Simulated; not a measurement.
# Ga2La3N6, PBE with spin-orbit coupling: a self-consistent calculation at fixed positions

Program: an electronic-structure code (development build), plane waves with its own PAW datasets. The cell is a known structure type with other elements put in, at an estimated volume. It was generated, and needn't be a real material.

## Input

Lengths are in Å, energies in eV and positions fractional. Keys for the starting density, mixing and convergence are left out.

```yaml
crystal:
  lattice:
    - [0.0, 4.152643, 0.0]
    - [4.152643, 0.0, 0.0]
    - [2.076322, 2.076322, -10.282123]
  atoms:
    - { symbol: Ga, position: [0.39895, 0.39895, 0.2021] }
    - { symbol: Ga, position: [0.60105, 0.60105, 0.7979] }
    - { symbol: La, position: [0.0, 0.0, 0.0] }
    - { symbol: La, position: [0.82019, 0.82019, 0.35962] }
    - { symbol: La, position: [0.17981, 0.17981, 0.64038] }
    - { symbol: "N", position: [0.3019, 0.3019, 0.3962] }
    - { symbol: "N", position: [0.6981, 0.6981, 0.6038] }
    - { symbol: "N", position: [0.9153, 0.4153, 0.1694] }
    - { symbol: "N", position: [0.4153, 0.9153, 0.1694] }
    - { symbol: "N", position: [0.0847, 0.5847, 0.8306] }
    - { symbol: "N", position: [0.5847, 0.0847, 0.8306] }
kpoints:
  mp_grid: { grid: [5, 5, 2], shift: [0.5, 0.5, 0.0] }
magnetization:
  noncollinear: true
  spin_orbit: true
scf:
  occupations: { method: cold, width: 0.0278 }
hamiltonian:
  pseudopotentials: { kind: paw_fr }
  xc: pbe
basis:
  ecutwfc: 420
```

## Result

- Free energy: -28641.3450 eV per cell, -2603.7586 eV per atom (its zero depends on the PAW datasets)
- Energy extrapolated to zero smearing: -28641.3451 eV per cell
- Valence electrons: 89
- k-points at the start of the run: 18
- Spin: spinor wavefunctions, with every site's spin moment under 0.01 μB

Electrons near each atom are the smooth valence density's integral over a sphere (radii in Å: Ga 1.40, La 1.40, N 1.02). The spheres may overlap, only waves up to 11 Å⁻¹ are summed, and the values aren't ionic charges.

| Atom | Electrons |
|---|---|
| Ga 1 | 12.49 |
| Ga 2 | 12.49 |
| La 3 | 8.15 |
| La 4 | 8.11 |
| La 5 | 8.11 |
| N 6 | 4.65 |
| N 7 | 4.65 |
| N 8 | 4.68 |
| N 9 | 4.68 |
| N 10 | 4.68 |
| N 11 | 4.68 |

Long-wave Fourier components of the smooth valence density, as its integral over the cell times exp(-iG·r), in electrons:

| h k l | d, Å | Re | Im |
|---|---|---|---|
| 0 0 1 | 10.282 | 6.39 | 0.00 |
| 0 0 2 | 5.141 | -20.9 | 0.00 |
| 0 1 0 | 4.071 | -8.00 | 0.00 |
| 1 0 0 | 4.071 | -8.00 | 0.00 |
| 0 1 1 | 4.071 | -8.00 | 0.00 |
| 1 0 1 | 4.071 | -8.00 | 0.00 |
| 0 1 -1 | 3.552 | 8.14 | 0.00 |
| 1 0 -1 | 3.552 | 8.14 | 0.00 |
| 0 1 2 | 3.552 | 8.14 | 0.00 |
| 1 0 2 | 3.552 | 8.14 | 0.00 |
| 0 0 3 | 3.427 | -13.9 | 0.00 |
| 1 -1 0 | 2.936 | 22.6 | 0.00 |
| 1 1 1 | 2.936 | 22.6 | 0.00 |
| 0 1 -2 | 2.922 | 21.0 | 0.00 |

A later search on this cell and these settings reached a state 2.3 meV per atom lower, so the state above isn't the ground state.
